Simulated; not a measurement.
# Ni4S4Tl2, r2SCAN: a self-consistent calculation at fixed positions

Program: an electronic-structure code (development build), plane waves with its own PAW datasets. The cell matches entry 1538745 of the Crystallography Open Database, at 0.985 times its volume per atom.

## Input

Lengths are in Å, energies in eV and positions fractional. Keys for the starting density, mixing and convergence are left out.

```yaml
crystal:
  lattice:
    - [-1.88639244, 1.88639244, 6.35264541]
    - [1.88639244, -1.88639244, 6.35264541]
    - [3.77278487, 3.77278487, -12.70529082]
  atoms:
    - { symbol: Ni, position: [0.75, 0.25, 0.25], spin: 2.0 }
    - { symbol: Ni, position: [0.75, 0.25, 0.75], spin: 2.0 }
    - { symbol: Ni, position: [0.25, 0.75, 0.25], spin: 2.0 }
    - { symbol: Ni, position: [0.25, 0.75, 0.75], spin: 2.0 }
    - { symbol: S, position: [0.36, 0.36, 0.0] }
    - { symbol: S, position: [0.36, 0.36, 0.5] }
    - { symbol: S, position: [0.64, 0.64, 0.0] }
    - { symbol: S, position: [0.64, 0.64, 0.5] }
    - { symbol: Tl, position: [0.0, 0.0, 0.0] }
    - { symbol: Tl, position: [0.0, 0.0, 0.5] }
kpoints:
  mp_grid: { grid: [5, 5, 4], shift: [0.5, 0.5, 0.5] }
magnetization:
  spin_polarized: true
scf:
  occupations: { method: fermi_dirac }
hamiltonian:
  pseudopotentials: { kind: paw }
  xc: r2scan
total_charge: 2
basis:
  ecutwfc: 500
```

## Result

- Free energy: -49945.4002 eV per cell, -4994.5400 eV per atom (its zero depends on the PAW datasets)
- Energy extrapolated to zero smearing: -49945.2936 eV per cell
- Valence electrons: 120
- k-points at the start of the run: 30
- Spin: collinear
- Total spin moment of the cell: about 5.7 μB

Electrons near each atom are the smooth valence density's integral over a sphere (radii in Å: Ni 1.38, S 1.32, Tl 1.40). The spheres may overlap, only waves up to 11 Å⁻¹ are summed, and the values aren't ionic charges. The spin moments are the program's own, from other spheres that don't overlap.

| Atom | Electrons | Spin moment, μB |
|---|---|---|
| Ni 1 | 17.59 | 1.09 |
| Ni 2 | 17.59 | 1.09 |
| Ni 3 | 17.59 | 1.09 |
| Ni 4 | 17.59 | 1.09 |
| S 5 | 5.27 | 0.23 |
| S 6 | 5.27 | 0.23 |
| S 7 | 5.27 | 0.23 |
| S 8 | 5.27 | 0.23 |
| Tl 9 | 11.12 | 0.02 |
| Tl 10 | 11.12 | 0.02 |

Long-wave Fourier components of the smooth valence density, as its integral over the cell times exp(-iG·r), in electrons:

| h k l | d, Å | Re | Im |
|---|---|---|---|
| 1 1 -2 | 6.353 | -48.5 | 0.00 |
| 0 1 0 | 3.617 | 7.87 | 0.00 |
| 1 0 -2 | 3.617 | 7.87 | 0.00 |
| 0 1 -2 | 3.617 | 7.87 | 0.00 |
| 1 0 0 | 3.617 | 7.87 | 0.00 |
| 2 2 -4 | 3.176 | 59.7 | 0.00 |
| 1 2 -4 | 2.817 | 20.9 | 0.00 |
| 1 2 -2 | 2.817 | 20.9 | 0.00 |
| 2 1 -4 | 2.817 | 20.9 | 0.00 |
| 2 1 -2 | 2.817 | 20.9 | 0.00 |
| 1 -1 0 | 2.668 | -30.7 | 0.00 |
| 0 0 2 | 2.668 | -30.7 | 0.00 |
| 0 2 -2 | 2.460 | 58.2 | 0.00 |
| 2 0 -2 | 2.460 | 58.2 | 0.00 |

This state isn't known to be the ground state.
